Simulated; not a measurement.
# Br2Cu6S4, a composed functional: a self-consistent calculation at fixed positions

Program: an electronic-structure code (development build), plane waves with its own PAW datasets. The cell is a known structure type with other elements put in, at an estimated volume. It was generated, and needn't be a real material.

## Input

Lengths are in Å, energies in eV and positions fractional. Keys for the starting density, mixing and convergence are left out.

```yaml
crystal:
  lattice:
    - [0.0, 3.78755517, 0.0]
    - [7.11812422, -1.89377808, 0.0]
    - [3.04110644, 0.0, -7.44087822]
  atoms:
    - { symbol: Br, position: [0.1354, 0.2708, 0.9574] }
    - { symbol: Br, position: [0.8646, 0.7292, 0.0426] }
    - { symbol: Cu, position: [0.5942, 0.1884, 0.3623] }
    - { symbol: Cu, position: [0.4058, 0.8116, 0.6377] }
    - { symbol: Cu, position: [0.689, 0.378, 0.5705] }
    - { symbol: Cu, position: [0.311, 0.622, 0.4295] }
    - { symbol: Cu, position: [0.0609, 0.1218, 0.5968] }
    - { symbol: Cu, position: [0.9391, 0.8782, 0.4032] }
    - { symbol: S, position: [0.477, 0.954, 0.2485] }
    - { symbol: S, position: [0.523, 0.046, 0.7515] }
    - { symbol: S, position: [0.1921, 0.3842, 0.3247] }
    - { symbol: S, position: [0.8079, 0.6158, 0.6753] }
kpoints:
  mp_grid: { grid: [5, 3, 3], shift: [0.0, 0.0, 0.5] }
magnetization:
  spin_polarized: false
scf:
  occupations: { method: gaussian, width: 0.1232 }
  lower_state_search: "off"
hamiltonian:
  pseudopotentials: { kind: paw }
  xc:
    exchange: { pbe: { weight: 1.0, kappa: 1.203, mu: 0.2732 } }
    correlation: lyp
basis:
  ecutwfc: 420
```

## Result

- Free energy: -49213.3365 eV per cell, -4101.1114 eV per atom (its zero depends on the PAW datasets)
- Energy extrapolated to zero smearing: -49213.2973 eV per cell
- Valence electrons: 152
- k-points at the start of the run: 23
- Spin: not polarised

Electrons near each atom are the smooth valence density's integral over a sphere (radii in Å: Br 1.40, Cu 1.40, S 1.32). The spheres may overlap, only waves up to 11 Å⁻¹ are summed, and the values aren't ionic charges.

| Atom | Electrons |
|---|---|
| Br 1 | 5.96 |
| Br 2 | 5.96 |
| Cu 3 | 18.92 |
| Cu 4 | 18.92 |
| Cu 5 | 18.94 |
| Cu 6 | 18.94 |
| Cu 7 | 19.03 |
| Cu 8 | 19.03 |
| S 9 | 5.52 |
| S 10 | 5.52 |
| S 11 | 5.50 |
| S 12 | 5.50 |

Long-wave Fourier components of the smooth valence density, as its integral over the cell times exp(-iG·r), in electrons:

| h k l | d, Å | Re | Im |
|---|---|---|---|
| 0 0 1 | 7.441 | -78.2 | 0.00 |
| 0 1 0 | 6.589 | 14.0 | 0.00 |
| 0 1 1 | 6.242 | -5.04 | 0.00 |
| 0 1 -1 | 4.206 | -4.18 | 0.00 |
| 0 1 2 | 3.940 | -13.8 | 0.00 |
| 0 0 2 | 3.720 | 21.8 | 0.00 |
| 1 0 0 | 3.640 | -7.90 | 0.00 |
| 1 -1 0 | 3.640 | -7.90 | 0.00 |
| 0 2 1 | 3.550 | 1.92 | 0.00 |
| 1 0 1 | 3.414 | 9.59 | 0.00 |
| 1 -1 -1 | 3.414 | 9.59 | 0.00 |
| 0 2 0 | 3.295 | -20.0 | 0.00 |
| 1 0 -1 | 3.143 | 3.61 | 0.00 |
| 1 -1 1 | 3.143 | 3.61 | 0.00 |

This state isn't known to be the ground state.
